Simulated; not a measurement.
# Ag5Ba2LaS6, PBE: a self-consistent calculation at fixed positions

Program: an electronic-structure code (development build), plane waves with its own PAW datasets. The cell is disordered. It was generated, and needn't be a real material.

## Input

Lengths are in Å, energies in eV and positions fractional. Keys for the starting density, mixing and convergence are left out.

```yaml
crystal:
  lattice:
    - [6.980659, -0.000977, 0.3594]
    - [-0.250749, 7.569667, 1.350631]
    - [0.567982, -0.03004, 7.168537]
  atoms:
    - { symbol: Ag, position: [0.760934, 0.918297, 0.980614] }
    - { symbol: Ag, position: [0.140569, 0.979006, 0.105407] }
    - { symbol: Ag, position: [0.804396, 0.057917, 0.419572] }
    - { symbol: Ba, position: [0.795456, 0.477221, 0.127656] }
    - { symbol: Ba, position: [0.359017, 0.576001, 0.855763] }
    - { symbol: La, position: [0.934599, 0.466271, 0.61165] }
    - { symbol: S, position: [0.306502, 0.817148, 0.405619] }
    - { symbol: S, position: [0.502855, 0.082647, 0.212989] }
    - { symbol: S, position: [0.209151, 0.050223, 0.591526] }
    - { symbol: S, position: [0.630303, 0.729559, 0.470783] }
    - { symbol: Ag, position: [0.499454, 0.305731, 0.533512] }
    - { symbol: Ag, position: [0.206586, 0.297757, 0.27287] }
    - { symbol: S, position: [0.60561, 0.233111, 0.883819] }
    - { symbol: S, position: [0.511481, 0.971087, 0.72007] }
kpoints:
  mp_grid: { grid: [3, 3, 3], shift: [0.0, 0.5, 0.5] }
magnetization:
  spin_polarized: false
scf:
  occupations: { method: fermi_dirac }
  lower_state_search: "off"
hamiltonian:
  pseudopotentials: { kind: paw }
  xc: pbe
basis:
  ecutwfc: 420
```

## Result

- Free energy: -61513.3706 eV per cell, -4393.8122 eV per atom (its zero depends on the PAW datasets)
- Energy extrapolated to zero smearing: -61513.1944 eV per cell
- Valence electrons: 162
- k-points at the start of the run: 14
- Spin: not polarised

Electrons near each atom are the smooth valence density's integral over a sphere (radii in Å: Ag 1.40, Ba 1.40, La 1.40, S 1.32). The spheres may overlap, only waves up to 11 Å⁻¹ are summed, and the values aren't ionic charges.

| Atom | Electrons |
|---|---|
| Ag 1 | 17.92 |
| Ag 2 | 17.86 |
| Ag 3 | 17.89 |
| Ba 4 | 7.38 |
| Ba 5 | 7.37 |
| La 6 | 8.13 |
| S 7 | 5.11 |
| S 8 | 5.17 |
| S 9 | 5.09 |
| S 10 | 5.16 |
| Ag 11 | 17.99 |
| Ag 12 | 18.00 |
| S 13 | 5.26 |
| S 14 | 5.18 |

Long-wave Fourier components of the smooth valence density, as the integral over the cell of the density times exp(-iG·r), in electrons:

| h k l | d, Å | Re | Im |
|---|---|---|---|
| 0 1 0 | 7.575 | 31.0 | -26.6 |
| 0 0 1 | 7.022 | -9.78 | -22.1 |
| 1 0 0 | 6.923 | -7.73 | 6.14 |
| 0 1 1 | 5.661 | -0.01 | 9.39 |
| 1 0 1 | 5.304 | 1.20 | -17.5 |
| 1 -1 0 | 5.233 | 18.3 | 2.89 |
| 1 1 0 | 4.996 | -1.85 | 18.1 |
| 0 1 -1 | 4.756 | 25.7 | 36.9 |
| 1 0 -1 | 4.625 | 26.5 | 16.6 |
| 1 1 1 | 4.553 | -9.22 | -1.64 |
| 1 -1 -1 | 4.230 | 4.55 | 16.7 |
| 1 -1 1 | 4.163 | 11.2 | -15.5 |
| 0 2 0 | 3.788 | 20.3 | 21.2 |
| 1 1 -1 | 3.715 | 5.60 | -11.5 |

This state isn't known to be the ground state.
